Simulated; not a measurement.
# In4As4Ca2, a composed functional: a self-consistent calculation at fixed positions

Program: an electronic-structure code (development build), plane waves with its own PAW datasets. The cell matches entry 7707644 of the Crystallography Open Database, at 0.978 times its volume per atom.

## Input

Lengths are in Å, energies in eV and positions fractional. Keys for the starting density, mixing and convergence are left out.

```yaml
crystal:
  lattice:
    - [4.117075, 0.0, 0.0]
    - [-2.058538, 3.565495, 0.0]
    - [0.0, 0.0, 17.592999]
  atoms:
    - { symbol: In, position: [0.33333, 0.66667, 0.17198] }
    - { symbol: In, position: [0.66667, 0.33333, 0.67198] }
    - { symbol: In, position: [0.33333, 0.66667, 0.32802] }
    - { symbol: In, position: [0.66667, 0.33333, 0.82802] }
    - { symbol: As, position: [0.33333, 0.66667, 0.60362] }
    - { symbol: As, position: [0.66667, 0.33333, 0.10362] }
    - { symbol: As, position: [0.33333, 0.66667, 0.89638] }
    - { symbol: As, position: [0.66667, 0.33333, 0.39638] }
    - { symbol: Ca, position: [0.0, 0.0, 0.0] }
    - { symbol: Ca, position: [0.0, 0.0, 0.5] }
kpoints:
  mp_grid: { grid: [5, 5, 1], shift: [0.0, 0.0, 0.0] }
magnetization:
  spin_polarized: false
scf:
  occupations: { method: fermi_dirac }
  lower_state_search: "off"
hamiltonian:
  pseudopotentials: { kind: paw }
  xc: { exchange: pbe, correlation: pbe }
basis:
  ecutwfc: 420
```

## Result

- Free energy: -45455.3282 eV per cell, -4545.5328 eV per atom (its zero depends on the PAW datasets)
- Energy extrapolated to zero smearing: -45455.3206 eV per cell
- Valence electrons: 132
- k-points at the start of the run: 5
- Spin: not polarised

Electrons near each atom are the smooth valence density's integral over a sphere (radii in Å: In 1.40, As 1.40, Ca 1.40). The spheres may overlap, only waves up to 11 Å⁻¹ are summed, and the values aren't ionic charges.

| Atom | Electrons |
|---|---|
| In 1 | 11.52 |
| In 2 | 11.52 |
| In 3 | 11.52 |
| In 4 | 11.52 |
| As 5 | 14.21 |
| As 6 | 14.21 |
| As 7 | 14.21 |
| As 8 | 14.21 |
| Ca 9 | 8.46 |
| Ca 10 | 8.46 |

Long-wave Fourier components of the smooth valence density, as its integral over the cell times exp(-iG·r), in electrons:

| h k l | d, Å | Re | Im |
|---|---|---|---|
| 0 0 2 | 8.796 | 6.54 | 0.00 |
| 0 0 4 | 4.398 | -42.5 | 0.00 |
| 0 1 0 | 3.566 | -27.1 | 0.00 |
| 1 0 0 | 3.566 | -27.1 | 0.00 |
| 1 -1 0 | 3.566 | -27.1 | 0.00 |
| 0 1 1 | 3.494 | 2.74 | 0.00 |
| 0 1 -1 | 3.494 | -2.74 | 0.00 |
| 1 0 1 | 3.494 | -2.74 | 0.00 |
| 1 0 -1 | 3.494 | 2.74 | 0.00 |
| 1 -1 1 | 3.494 | 2.74 | 0.00 |
| 1 -1 -1 | 3.494 | -2.74 | 0.00 |
| 0 1 2 | 3.304 | 15.5 | 0.00 |
| 0 1 -2 | 3.304 | 15.5 | 0.00 |
| 1 0 2 | 3.304 | 15.5 | 0.00 |

This state isn't known to be the ground state.
